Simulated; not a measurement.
# Nb2P2Mn2, PBE: a self-consistent calculation at fixed positions

Program: an electronic-structure code (development build), plane waves with its own PAW datasets. The cell is a known structure type with other elements put in, then strained and with its atoms displaced. It was generated, and needn't be a real material.

## Input

Lengths are in Å, energies in eV and positions fractional. Keys for the starting density, mixing and convergence are left out.

```yaml
crystal:
  lattice:
    - [3.615457, 0.106717, -0.02088]
    - [0.106717, 3.560459, 0.123209]
    - [-0.037554, 0.221603, 6.898452]
  atoms:
    - { symbol: Nb, position: [0.967324, 0.489226, 0.636402] }
    - { symbol: Nb, position: [0.507222, 0.992998, 0.362095] }
    - { symbol: P, position: [0.000521, 0.456492, 0.170186] }
    - { symbol: P, position: [0.469157, 0.023361, 0.806937] }
    - { symbol: Mn, position: [0.984024, 0.004694, 0.004647] }
    - { symbol: Mn, position: [0.461582, 0.472676, 0.030989] }
kpoints:
  mp_grid: { grid: [5, 5, 3], shift: [0.5, 0.5, 0.5] }
magnetization:
  spin_polarized: false
scf:
  occupations: { method: fermi_dirac, width: 0.0507 }
  lower_state_search: "off"
hamiltonian:
  pseudopotentials: { kind: paw }
  xc: pbe
basis:
  ecutwfc: 420
```

## Result

- Free energy: -18415.3353 eV per cell, -3069.2226 eV per atom (its zero depends on the PAW datasets)
- Energy extrapolated to zero smearing: -18415.3026 eV per cell
- Valence electrons: 66
- k-points at the start of the run: 38
- Spin: not polarised

Electrons near each atom are the smooth valence density's integral over a sphere (radii in Å: Nb 1.40, P 1.39, Mn 1.40). The spheres may overlap, only waves up to 11 Å⁻¹ are summed, and the values aren't ionic charges.

| Atom | Electrons |
|---|---|
| Nb 1 | 11.14 |
| Nb 2 | 11.13 |
| P 3 | 6.07 |
| P 4 | 5.09 |
| Mn 5 | 15.69 |
| Mn 6 | 15.77 |

Long-wave Fourier components of the smooth valence density, as its integral over the cell times exp(-iG·r), in electrons:

| h k l | d, Å | Re | Im |
|---|---|---|---|
| 0 0 1 | 6.886 | 16.2 | -2.94 |
| 1 0 0 | 3.610 | 0.20 | -0.09 |
| 0 1 0 | 3.550 | 0.20 | -3.57 |
| 0 0 2 | 3.443 | 16.6 | -5.51 |
| 0 1 1 | 3.245 | 0.18 | -8.10 |
| 1 0 -1 | 3.216 | 1.79 | -11.8 |
| 1 0 1 | 3.179 | -0.18 | 6.09 |
| 0 1 -1 | 3.072 | 0.12 | 3.07 |
| 1 1 0 | 2.611 | 4.62 | 2.60 |
| 0 1 2 | 2.559 | -1.01 | 14.2 |
| 1 0 -2 | 2.510 | 1.10 | 8.13 |
| 1 0 2 | 2.474 | 1.38 | -10.1 |
| 1 1 1 | 2.474 | 24.7 | 3.20 |
| 1 -1 0 | 2.459 | 5.87 | 1.53 |

This state isn't known to be the ground state.
